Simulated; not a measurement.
# C2K2, PBE: a self-consistent calculation at fixed positions

Program: an electronic-structure code (development build), plane waves with its own PAW datasets. The cell matches entry 1537192 of the Crystallography Open Database, at 1.011 times its volume per atom.

## Input

Lengths are in Å, energies in eV and positions fractional. Keys for the starting density, mixing and convergence are left out.

```yaml
crystal:
  lattice:
    - [0.0, 4.225731, 0.0]
    - [4.024984, -2.112866, 0.0]
    - [2.740653, 2.112866, -7.949594]
  atoms:
    - { symbol: C, position: [0.5, 0.75, 0.75] }
    - { symbol: C, position: [0.5, 0.25, 0.25] }
    - { symbol: K, position: [0.0, 0.0, 0.0] }
    - { symbol: K, position: [0.0, 0.5, 0.5] }
kpoints:
  mp_grid: { grid: [5, 5, 3], shift: [0.0, 0.0, 0.5] }
magnetization:
  spin_polarized: false
scf:
  occupations: { method: fermi_dirac }
  lower_state_search: "off"
hamiltonian:
  pseudopotentials: { kind: paw }
  xc: pbe
basis:
  ecutwfc: 420
```

## Result

- Free energy: -3566.0018 eV per cell, -891.5005 eV per atom (its zero depends on the PAW datasets)
- Energy extrapolated to zero smearing: -3565.8179 eV per cell
- Valence electrons: 26
- k-points at the start of the run: 38
- Spin: not polarised

Electrons near each atom are the smooth valence density's integral over a sphere (radii in Å: C 1.06, K 1.40). The spheres may overlap, only waves up to 11 Å⁻¹ are summed, and the values aren't ionic charges.

| Atom | Electrons |
|---|---|
| C 1 | 3.03 |
| C 2 | 3.03 |
| K 3 | 7.81 |
| K 4 | 7.81 |

Long-wave Fourier components of the smooth valence density, as its integral over the cell times exp(-iG·r), in electrons:

| h k l | d, Å | Re | Im |
|---|---|---|---|
| 0 0 2 | 3.975 | 6.54 | 0.00 |
| 0 1 1 | 3.974 | 6.54 | 0.00 |
| 1 0 0 | 3.479 | 6.18 | 0.00 |
| 1 -1 1 | 3.479 | 6.18 | 0.00 |
| 1 0 2 | 3.284 | 15.8 | 0.00 |
| 1 -1 -1 | 3.284 | 15.8 | 0.00 |
| 0 1 -1 | 3.065 | 14.7 | 0.00 |
| 0 1 3 | 2.610 | 12.2 | 0.00 |
| 1 -1 3 | 2.241 | 9.87 | 0.00 |
| 1 0 -2 | 2.241 | 9.87 | 0.00 |
| 1 1 1 | 2.241 | 9.87 | 0.00 |
| 1 -2 0 | 2.241 | 9.87 | 0.00 |
| 2 -1 1 | 2.113 | 9.03 | 0.00 |
| 1 0 4 | 2.088 | 4.16 | 0.00 |

This state isn't known to be the ground state.
